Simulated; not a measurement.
# O2Ge2, HSE06 with spin-orbit coupling: a self-consistent calculation at fixed positions

Program: an electronic-structure code (development build), plane waves with its own PAW datasets. The cell is a known structure type with other elements put in, then strained and with its atoms displaced. It was generated, and needn't be a real material.

## Input

Lengths are in Å, energies in eV and positions fractional. Keys for the starting density, mixing and convergence are left out.

```yaml
crystal:
  lattice:
    - [3.405844, 0.004772, 0.003657]
    - [0.004772, 3.373188, 0.000971]
    - [0.00464, 0.001232, 4.271184]
  atoms:
    - { symbol: O, position: [0.996693, 0.032572, 0.011421] }
    - { symbol: O, position: [0.49445, 0.48388, 0.999272] }
    - { symbol: Ge, position: [0.495109, 0.994594, 0.232163] }
    - { symbol: Ge, position: [0.98926, 0.494885, 0.772901] }
kpoints:
  mp_grid: { grid: [3, 3, 3], shift: [0, 0, 0] }
magnetization:
  noncollinear: true
  spin_orbit: true
scf:
  occupations: { method: fermi_dirac, width: 0.0291 }
hamiltonian:
  pseudopotentials: { kind: paw_fr }
  xc: hse06
basis:
  ecutwfc: 420
```

## Result

The hybrid ran on the mesh above. Its free energy and density were then corrected to a 5×5×4 mesh, by adding the change that a PBE run showed between the two meshes.

- Free energy: -9723.0525 eV per cell, -2430.7631 eV per atom (its zero depends on the PAW datasets)
- Valence electrons: 40
- k-points at the start of the run: 14
- Spin: spinor wavefunctions, with every site's spin moment under 0.01 μB

Electrons near each atom are the smooth valence density's integral over a sphere (radii in Å: O 0.95, Ge 1.40). The spheres may overlap, only waves up to 11 Å⁻¹ are summed, and the values aren't ionic charges.

| Atom | Electrons |
|---|---|
| O 1 | 5.91 |
| O 2 | 5.90 |
| Ge 3 | 13.54 |
| Ge 4 | 13.55 |

Long-wave Fourier components of the smooth valence density, as the integral over the cell of the density times exp(-iG·r), in electrons:

| h k l | d, Å | Re | Im |
|---|---|---|---|
| 0 0 1 | 4.271 | 12.9 | -0.39 |
| 1 0 0 | 3.406 | -0.02 | 0.30 |
| 0 1 0 | 3.373 | -0.07 | -1.41 |
| 1 0 1 | 2.666 | -0.58 | 17.5 |
| 1 0 -1 | 2.660 | 1.14 | -17.5 |
| 0 1 1 | 2.648 | 0.14 | -19.3 |
| 0 1 -1 | 2.647 | -0.87 | 16.7 |
| 1 1 0 | 2.400 | -9.28 | -1.56 |
| 1 -1 0 | 2.393 | -9.32 | 0.33 |
| 0 0 2 | 2.136 | -8.05 | 0.02 |
| 1 1 1 | 2.094 | 4.95 | -0.48 |
| 1 1 -1 | 2.091 | 4.55 | -0.15 |
| 1 -1 1 | 2.089 | 5.09 | 0.31 |
| 1 -1 -1 | 2.087 | 4.34 | 0.67 |

This state isn't known to be the ground state.
